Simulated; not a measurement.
# Ge4Ni2Yb2, a composed functional: a self-consistent calculation at fixed positions

Program: an electronic-structure code (development build), plane waves with its own PAW datasets. The cell is a known structure type with other elements put in, then strained and with its atoms displaced. It was generated, and needn't be a real material.

## Input

Lengths are in Å, energies in eV and positions fractional. Keys for the starting density, mixing and convergence are left out.

```yaml
crystal:
  lattice:
    - [3.959666, -0.005491, 0.01692]
    - [1.990767, -8.123993, 0.132459]
    - [-0.016604, 0.061111, -3.968788]
  atoms:
    - { symbol: Ge, position: [0.508819, 0.083925, 0.783461] }
    - { symbol: Ge, position: [0.513673, 0.87669, 0.26661] }
    - { symbol: Ge, position: [0.733189, 0.484639, 0.698487] }
    - { symbol: Ge, position: [0.272796, 0.457983, 0.231796] }
    - { symbol: Ni, position: [0.294409, 0.358092, 0.71784] }
    - { symbol: Ni, position: [0.651829, 0.620464, 0.226494] }
    - { symbol: Yb, position: [0.076009, 0.811439, 0.743219] }
    - { symbol: Yb, position: [0.842707, 0.236598, 0.140519] }
kpoints:
  mp_grid: { grid: [5, 3, 5], shift: [0.0, 0.5, 0.5] }
magnetization:
  spin_polarized: false
scf:
  occupations: { method: fermi_dirac }
  lower_state_search: "off"
hamiltonian:
  pseudopotentials: { kind: paw }
  xc: { exchange: { b88: 0.58, rpw86: 0.42 }, correlation: pbe }
basis:
  ecutwfc: 420
```

## Result

- Free energy: -56656.4485 eV per cell, -7082.0561 eV per atom (its zero depends on the PAW datasets)
- Energy extrapolated to zero smearing: -56656.3359 eV per cell
- Valence electrons: 140
- k-points at the start of the run: 38
- Spin: not polarised

Electrons near each atom are the smooth valence density's integral over a sphere (radii in Å: Ge 1.40, Ni 1.38, Yb 1.40). The spheres may overlap, only waves up to 11 Å⁻¹ are summed, and the values aren't ionic charges.

| Atom | Electrons |
|---|---|
| Ge 1 | 13.31 |
| Ge 2 | 13.42 |
| Ge 3 | 13.67 |
| Ge 4 | 13.77 |
| Ni 5 | 18.70 |
| Ni 6 | 18.40 |
| Yb 7 | 22.17 |
| Yb 8 | 22.45 |

Long-wave Fourier components of the smooth valence density, as the integral over the cell of the density times exp(-iG·r), in electrons:

| h k l | d, Å | Re | Im |
|---|---|---|---|
| 0 1 0 | 8.118 | -18.0 | -5.29 |
| 0 2 0 | 4.059 | -8.49 | 19.1 |
| 0 0 1 | 3.967 | 9.34 | 3.46 |
| 1 1 0 | 3.849 | 3.12 | -0.21 |
| 1 0 0 | 3.845 | -10.7 | 6.47 |
| 0 1 -1 | 3.608 | 2.77 | -19.2 |
| 0 1 1 | 3.522 | 5.83 | -1.49 |
| 1 2 0 | 3.200 | 8.16 | 7.74 |
| 1 -1 0 | 3.192 | 0.42 | -1.47 |
| 0 2 -1 | 2.882 | 8.77 | -11.8 |
| 0 2 1 | 2.795 | -28.2 | -7.09 |
| 1 1 -1 | 2.784 | 40.4 | -1.69 |
| 1 0 -1 | 2.762 | -18.9 | -2.94 |
| 1 0 1 | 2.760 | 26.1 | 20.4 |

This state isn't known to be the ground state. Spin polarisation was switched off, and a magnetic state may lie much lower.
